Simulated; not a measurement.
# Sr2MoMgO6, r2SCAN: a self-consistent calculation at fixed positions

Program: an electronic-structure code (development build), plane waves with its own PAW datasets. The cell is disordered. It was generated, and needn't be a real material.

## Input

Lengths are in Å, energies in eV and positions fractional. Keys for the starting density, mixing and convergence are left out.

```yaml
crystal:
  lattice:
    - [5.332243, -0.394992, -0.426291]
    - [1.546114, 4.540933, 0.049834]
    - [0.302381, -0.291372, 5.267606]
  atoms:
    - { symbol: Sr, position: [0.96259, 0.662165, 0.534097] }
    - { symbol: Sr, position: [0.551478, 0.280652, 0.59391] }
    - { symbol: Mo, position: [0.310619, 0.489122, 0.091181] }
    - { symbol: Mg, position: [0.132127, 0.094741, 0.837682] }
    - { symbol: O, position: [0.477434, 0.809277, 0.695038] }
    - { symbol: O, position: [0.18845, 0.120009, 0.397578] }
    - { symbol: O, position: [0.368534, 0.78086, 0.401771] }
    - { symbol: O, position: [0.415709, 0.906487, 0.116404] }
    - { symbol: O, position: [0.660603, 0.675934, 0.943535] }
    - { symbol: O, position: [0.725203, 0.907421, 0.162479] }
kpoints:
  mp_grid: { grid: [4, 4, 4], shift: [0.0, 0.0, 0.0] }
magnetization:
  spin_polarized: false
scf:
  occupations: { method: fermi_dirac, width: 0.0307 }
  lower_state_search: "off"
hamiltonian:
  pseudopotentials: { kind: paw }
  xc: r2scan
basis:
  ecutwfc: 500
```

## Result

- Free energy: -17393.9162 eV per cell, -1739.3916 eV per atom (its zero depends on the PAW datasets)
- Energy extrapolated to zero smearing: -17393.9025 eV per cell
- Valence electrons: 80
- k-points at the start of the run: 36
- Spin: not polarised

Electrons near each atom are the smooth valence density's integral over a sphere (radii in Å: Sr 1.40, Mo 1.40, Mg 1.40, O 0.95). The spheres may overlap, only waves up to 11 Å⁻¹ are summed, and the values aren't ionic charges.

| Atom | Electrons |
|---|---|
| Sr 1 | 8.21 |
| Sr 2 | 8.28 |
| Mo 3 | 12.54 |
| Mg 4 | 9.26 |
| O 5 | 5.68 |
| O 6 | 5.57 |
| O 7 | 5.66 |
| O 8 | 5.63 |
| O 9 | 5.54 |
| O 10 | 5.51 |

Long-wave Fourier components of the smooth valence density, as its integral over the cell times exp(-iG·r), in electrons:

| h k l | d, Å | Re | Im |
|---|---|---|---|
| 0 0 1 | 5.282 | 2.01 | -0.72 |
| 1 0 0 | 5.193 | -13.4 | -15.4 |
| 0 1 0 | 4.644 | 4.46 | 10.5 |
| 1 1 0 | 3.992 | -5.47 | -7.36 |
| 1 0 -1 | 3.727 | 0.01 | -4.85 |
| 1 0 1 | 3.680 | -8.01 | 1.44 |
| 0 1 -1 | 3.522 | -6.03 | 0.71 |
| 0 1 1 | 3.455 | 2.64 | 2.75 |
| 1 1 -1 | 3.226 | -9.94 | -2.64 |
| 1 1 1 | 3.145 | 6.64 | 0.31 |
| 1 -1 0 | 3.099 | 8.43 | 5.27 |
| 1 -1 1 | 2.679 | 17.2 | 15.8 |
| 1 -1 -1 | 2.667 | 1.69 | 8.12 |
| 0 0 2 | 2.641 | 5.68 | -4.84 |

This state isn't known to be the ground state.
